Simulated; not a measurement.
# Pr2Co2SiC, r2SCAN +U: a self-consistent calculation at fixed positions

Program: an electronic-structure code (development build), plane waves with its own PAW datasets. The cell matches entry 4338730 of the Crystallography Open Database, at 1.028 times its volume per atom.

## Input

Lengths are in Å, energies in eV and positions fractional. Keys for the starting density, mixing and convergence are left out.

```yaml
crystal:
  lattice:
    - [-2.019955, 3.081532, 4.536281]
    - [4.039909, 0.0, 0.0]
    - [2.019955, 3.081532, -4.536281]
  atoms:
    - { symbol: Pr, position: [0.30991, 0.80991, 0.69009], spin: 2.0 }
    - { symbol: Pr, position: [0.69009, 0.19009, 0.30991], spin: 2.0 }
    - { symbol: Co, position: [0.7956, 0.5, 0.7956], spin: 3.0 }
    - { symbol: Co, position: [0.2044, 0.5, 0.2044], spin: 3.0 }
    - { symbol: Si, position: [0.0, 0.0, 0.0] }
    - { symbol: C, position: [0.5, 0.5, 0.5] }
kpoints:
  mp_grid: { grid: [4, 5, 4], shift: [0.5, 0.0, 0.5] }
magnetization:
  spin_polarized: true
scf:
  occupations: { method: fermi_dirac }
hamiltonian:
  pseudopotentials: { kind: paw }
  xc: r2scan
  hubbard:
    sites:
      - { species: Co, l: d, u: 5.43, j: 0.47 }
      - { species: Pr, l: f, u: 6.54, j: 0.64 }
    projectors: all-electron-ortho-atomic
basis:
  ecutwfc: 500
```

## Result

- Free energy: -25048.3318 eV per cell, -4174.7220 eV per atom (its zero depends on the PAW datasets)
- Energy extrapolated to zero smearing: -25048.2898 eV per cell
- Valence electrons: 68
- k-points at the start of the run: 40 (the crystal's symmetry wasn't imposed)
- Spin: collinear
- Total spin moment of the cell: about 8.7 μB

Electrons near each atom are the smooth valence density's integral over a sphere (radii in Å: Pr 1.40, Co 1.39, Si 1.40, C 1.06). The spheres may overlap, only waves up to 11 Å⁻¹ are summed, and the values aren't ionic charges. The spin moments are the program's own, from other spheres that don't overlap.

| Atom | Electrons | Spin moment, μB |
|---|---|---|
| Pr 1 | 10.38 | 2.08 |
| Pr 2 | 10.38 | 2.08 |
| Co 3 | 17.06 | 1.64 |
| Co 4 | 17.06 | 1.64 |
| Si 5 | 3.47 | -0.08 |
| C 6 | 3.96 | -0.12 |

Long-wave Fourier components of the smooth valence density, as its integral over the cell times exp(-iG·r), in electrons:

| h k l | d, Å | Re | Im |
|---|---|---|---|
| 0 0 1 | 5.098 | 0.94 | 0.00 |
| 1 0 0 | 5.098 | 0.94 | 0.00 |
| 1 0 -1 | 4.536 | 22.6 | 0.00 |
| 1 -1 -1 | 3.691 | -23.5 | 0.02 |
| 0 1 0 | 3.691 | -23.5 | -0.02 |
| 0 1 1 | 3.379 | -16.3 | 0.01 |
| 1 -1 0 | 3.379 | -16.3 | -0.01 |
| 1 0 1 | 3.082 | -6.07 | 0.00 |
| 1 0 -2 | 2.715 | 14.0 | 0.00 |
| 2 0 -1 | 2.715 | 14.0 | 0.00 |
| 1 -1 -2 | 2.710 | 3.05 | -0.02 |
| 2 -1 -1 | 2.710 | 3.05 | -0.02 |
| 0 1 -1 | 2.710 | 3.05 | 0.02 |
| 1 1 0 | 2.710 | 3.05 | 0.02 |

This state isn't known to be the ground state. An open f shell has many self-consistent states, and a run often ends in a higher one.
